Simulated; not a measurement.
# Cs4Ni4Cl12, r2SCAN: a self-consistent calculation at fixed positions

Program: an electronic-structure code (development build), plane waves with its own PAW datasets. The cell is strained, with displaced atoms. It was generated, and needn't be a real material.

## Input

Lengths are in Å, energies in eV and positions fractional. Keys for the starting density, mixing and convergence are left out.

```yaml
crystal:
  lattice:
    - [3.368772, 6.033355, -0.054471]
    - [-3.541114, 6.132857, -0.065851]
    - [0.01889, -0.115319, 11.826386]
  atoms:
    - { symbol: Cs, position: [0.349266, 0.309303, 0.385738] }
    - { symbol: Cs, position: [0.339173, 0.305722, 0.862145] }
    - { symbol: Cs, position: [0.653405, 0.650399, 0.137093] }
    - { symbol: Cs, position: [0.691272, 0.654398, 0.627398] }
    - { symbol: Ni, position: [0.994702, 0.021281, 0.00603] }
    - { symbol: Ni, position: [0.983272, 0.008253, 0.497799] }
    - { symbol: Ni, position: [0.998806, 0.019956, 0.246556] }
    - { symbol: Ni, position: [0.019712, 0.027249, 0.733919] }
    - { symbol: Cl, position: [0.155157, 0.15009, 0.116905] }
    - { symbol: Cl, position: [0.141691, 0.183932, 0.621213] }
    - { symbol: Cl, position: [0.850828, 0.306458, 0.354365] }
    - { symbol: Cl, position: [0.873112, 0.318713, 0.876466] }
    - { symbol: Cl, position: [0.660021, 0.182402, 0.116179] }
    - { symbol: Cl, position: [0.704364, 0.158241, 0.6382] }
    - { symbol: Cl, position: [0.826197, 0.863438, 0.382138] }
    - { symbol: Cl, position: [0.875925, 0.8071, 0.881821] }
    - { symbol: Cl, position: [0.174692, 0.6841, 0.125897] }
    - { symbol: Cl, position: [0.123216, 0.687443, 0.616267] }
    - { symbol: Cl, position: [0.286539, 0.87228, 0.360052] }
    - { symbol: Cl, position: [0.306183, 0.825586, 0.884505] }
kpoints:
  mp_grid: { grid: [3, 3, 2], shift: [0.0, 0.0, 0.0] }
magnetization:
  spin_polarized: false
scf:
  occupations: { method: fermi_dirac }
  lower_state_search: "off"
hamiltonian:
  pseudopotentials: { kind: paw }
  xc: r2scan
basis:
  ecutwfc: 500
```

## Result

- Free energy: -59152.3036 eV per cell, -2957.6152 eV per atom (its zero depends on the PAW datasets)
- Energy extrapolated to zero smearing: -59151.9441 eV per cell
- Valence electrons: 192
- k-points at the start of the run: 10
- Spin: not polarised

Electrons near each atom are the smooth valence density's integral over a sphere (radii in Å: Cs 1.40, Ni 1.38, Cl 1.28). The spheres may overlap, only waves up to 11 Å⁻¹ are summed, and the values aren't ionic charges.

| Atom | Electrons |
|---|---|
| Cs 1 | 6.70 |
| Cs 2 | 6.70 |
| Cs 3 | 6.70 |
| Cs 4 | 6.70 |
| Ni 5 | 17.51 |
| Ni 6 | 17.44 |
| Ni 7 | 17.69 |
| Ni 8 | 17.54 |
| Cl 9 | 6.33 |
| Cl 10 | 6.32 |
| Cl 11 | 6.33 |
| Cl 12 | 6.26 |
| Cl 13 | 6.23 |
| Cl 14 | 6.32 |
| Cl 15 | 6.27 |
| Cl 16 | 6.20 |
| Cl 17 | 6.22 |
| Cl 18 | 6.25 |
| Cl 19 | 6.32 |
| Cl 20 | 6.24 |

Long-wave Fourier components of the smooth valence density, as its integral over the cell times exp(-iG·r), in electrons:

| h k l | d, Å | Re | Im |
|---|---|---|---|
| 0 0 1 | 11.825 | -0.62 | -1.29 |
| 0 1 0 | 6.081 | 68.5 | -10.4 |
| 1 1 0 | 6.080 | 67.9 | -8.53 |
| 1 0 0 | 5.934 | 72.6 | -0.10 |
| 0 0 2 | 5.912 | -0.68 | -4.98 |
| 1 1 -1 | 5.451 | 1.32 | 0.56 |
| 0 1 -1 | 5.435 | -3.58 | 3.21 |
| 0 1 1 | 5.381 | -2.04 | -3.13 |
| 1 1 1 | 5.365 | 1.61 | -9.55 |
| 1 0 -1 | 5.319 | -4.17 | -5.87 |
| 1 0 1 | 5.289 | -1.55 | -0.49 |
| 1 1 -2 | 4.281 | 3.35 | 14.1 |
| 0 1 -2 | 4.265 | 0.19 | 3.76 |
| 0 1 2 | 4.213 | 2.72 | 1.80 |

This state isn't known to be the ground state.
